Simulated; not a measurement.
# I2N2O2, PBE: a self-consistent calculation at fixed positions

Program: an electronic-structure code (development build), plane waves with its own PAW datasets. The cell is a known structure type with other elements put in, at an estimated volume. It was generated, and needn't be a real material.

## Input

Lengths are in Å, energies in eV and positions fractional. Keys for the starting density, mixing and convergence are left out.

```yaml
crystal:
  lattice:
    - [3.630818, 0.0, 0.0]
    - [0.0, 3.630818, 0.0]
    - [0.0, 0.0, 8.331601]
  atoms:
    - { symbol: I, position: [0.25, 0.25, 0.649] }
    - { symbol: I, position: [0.75, 0.75, 0.351] }
    - { symbol: "N", position: [0.25, 0.25, 0.206] }
    - { symbol: "N", position: [0.75, 0.75, 0.794] }
    - { symbol: O, position: [0.75, 0.25, 0.0] }
    - { symbol: O, position: [0.25, 0.75, 0.0] }
kpoints:
  mp_grid: { grid: [5, 5, 2], shift: [0.0, 0.0, 0.0] }
magnetization:
  spin_polarized: false
scf:
  occupations: { method: gaussian, width: 0.0913 }
  lower_state_search: "off"
hamiltonian:
  pseudopotentials: { kind: paw }
  xc: pbe
basis:
  ecutwfc: 420
```

## Result

- Free energy: -16908.0721 eV per cell, -2818.0120 eV per atom (its zero depends on the PAW datasets)
- Energy extrapolated to zero smearing: -16908.0604 eV per cell
- Valence electrons: 56
- k-points at the start of the run: 12
- Spin: not polarised

Electrons near each atom are the smooth valence density's integral over a sphere (radii in Å: I 1.40, N 1.02, O 0.95). The spheres may overlap, only waves up to 11 Å⁻¹ are summed, and the values aren't ionic charges.

| Atom | Electrons |
|---|---|
| I 1 | 14.82 |
| I 2 | 14.82 |
| N 3 | 4.06 |
| N 4 | 4.06 |
| O 5 | 5.08 |
| O 6 | 5.08 |

Long-wave Fourier components of the smooth valence density, as its integral over the cell times exp(-iG·r), in electrons:

| h k l | d, Å | Re | Im |
|---|---|---|---|
| 0 0 1 | 8.332 | -4.34 | 0.00 |
| 0 0 2 | 4.166 | -3.94 | 0.00 |
| 0 1 1 | 3.329 | 10.9 | 0.00 |
| 0 1 -1 | 3.329 | -10.9 | 0.00 |
| 1 0 1 | 3.329 | 10.9 | 0.00 |
| 1 0 -1 | 3.329 | -10.9 | 0.00 |
| 0 0 3 | 2.777 | 21.3 | 0.00 |
| 0 1 2 | 2.737 | -20.6 | 0.00 |
| 0 1 -2 | 2.737 | 20.6 | 0.00 |
| 1 0 2 | 2.737 | -20.6 | 0.00 |
| 1 0 -2 | 2.737 | 20.6 | 0.00 |
| 1 1 0 | 2.567 | -15.2 | 0.00 |
| 1 -1 0 | 2.567 | 15.2 | 0.00 |
| 1 1 1 | 2.454 | 15.7 | 0.00 |

This state isn't known to be the ground state.
